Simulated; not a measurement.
# Na2Sb2Ca, r2SCAN: a self-consistent calculation at fixed positions

Program: an electronic-structure code (development build), plane waves with its own PAW datasets. The cell is a known structure type with other elements put in, then strained and with its atoms displaced. It was generated, and needn't be a real material.

## Input

Lengths are in Å, energies in eV and positions fractional. Keys for the starting density, mixing and convergence are left out.

```yaml
crystal:
  lattice:
    - [2.250093, 3.947929, -0.038115]
    - [-2.29434, 3.973475, -0.118242]
    - [0.130937, -0.147516, 7.629829]
  atoms:
    - { symbol: Na, position: [0.252964, 0.380075, 0.679174] }
    - { symbol: Na, position: [0.654125, 0.663197, 0.343724] }
    - { symbol: Sb, position: [0.332583, 0.375257, 0.245844] }
    - { symbol: Sb, position: [0.711917, 0.598813, 0.78923] }
    - { symbol: Ca, position: [0.010668, 0.036093, 0.989684] }
kpoints:
  mp_grid: { grid: [5, 5, 3], shift: [0.0, 0.5, 0.5] }
magnetization:
  spin_polarized: false
scf:
  occupations: { method: fermi_dirac }
  lower_state_search: "off"
hamiltonian:
  pseudopotentials: { kind: paw }
  xc: r2scan
basis:
  ecutwfc: 500
```

## Result

- Free energy: -17797.2886 eV per cell, -3559.4577 eV per atom (its zero depends on the PAW datasets)
- Energy extrapolated to zero smearing: -17797.2044 eV per cell
- Valence electrons: 58
- k-points at the start of the run: 38
- Spin: not polarised

Electrons near each atom are the smooth valence density's integral over a sphere (radii in Å: Na 1.40, Sb 1.40, Ca 1.40). The spheres may overlap, only waves up to 11 Å⁻¹ are summed, and the values aren't ionic charges.

| Atom | Electrons |
|---|---|
| Na 1 | 8.64 |
| Na 2 | 8.52 |
| Sb 3 | 13.19 |
| Sb 4 | 13.33 |
| Ca 5 | 8.50 |

Long-wave Fourier components of the smooth valence density, as its integral over the cell times exp(-iG·r), in electrons:

| h k l | d, Å | Re | Im |
|---|---|---|---|
| 0 0 1 | 7.622 | 4.26 | 0.78 |
| 1 1 0 | 3.958 | -8.24 | -2.86 |
| 0 1 0 | 3.957 | -19.1 | -1.63 |
| 1 0 0 | 3.922 | -5.40 | -0.57 |
| 0 0 2 | 3.811 | -20.8 | 6.45 |
| 0 1 -1 | 3.585 | 11.6 | 0.58 |
| 1 1 -1 | 3.570 | -0.27 | -0.09 |
| 1 0 1 | 3.503 | 0.80 | 7.82 |
| 1 0 -1 | 3.473 | 14.7 | -4.73 |
| 1 1 1 | 3.458 | 17.2 | -4.98 |
| 0 1 1 | 3.443 | 4.86 | -3.45 |
| 0 1 -2 | 2.815 | 32.3 | 2.84 |
| 1 1 -2 | 2.800 | 0.23 | -3.67 |
| 1 0 2 | 2.748 | -1.56 | -1.52 |

This state isn't known to be the ground state.
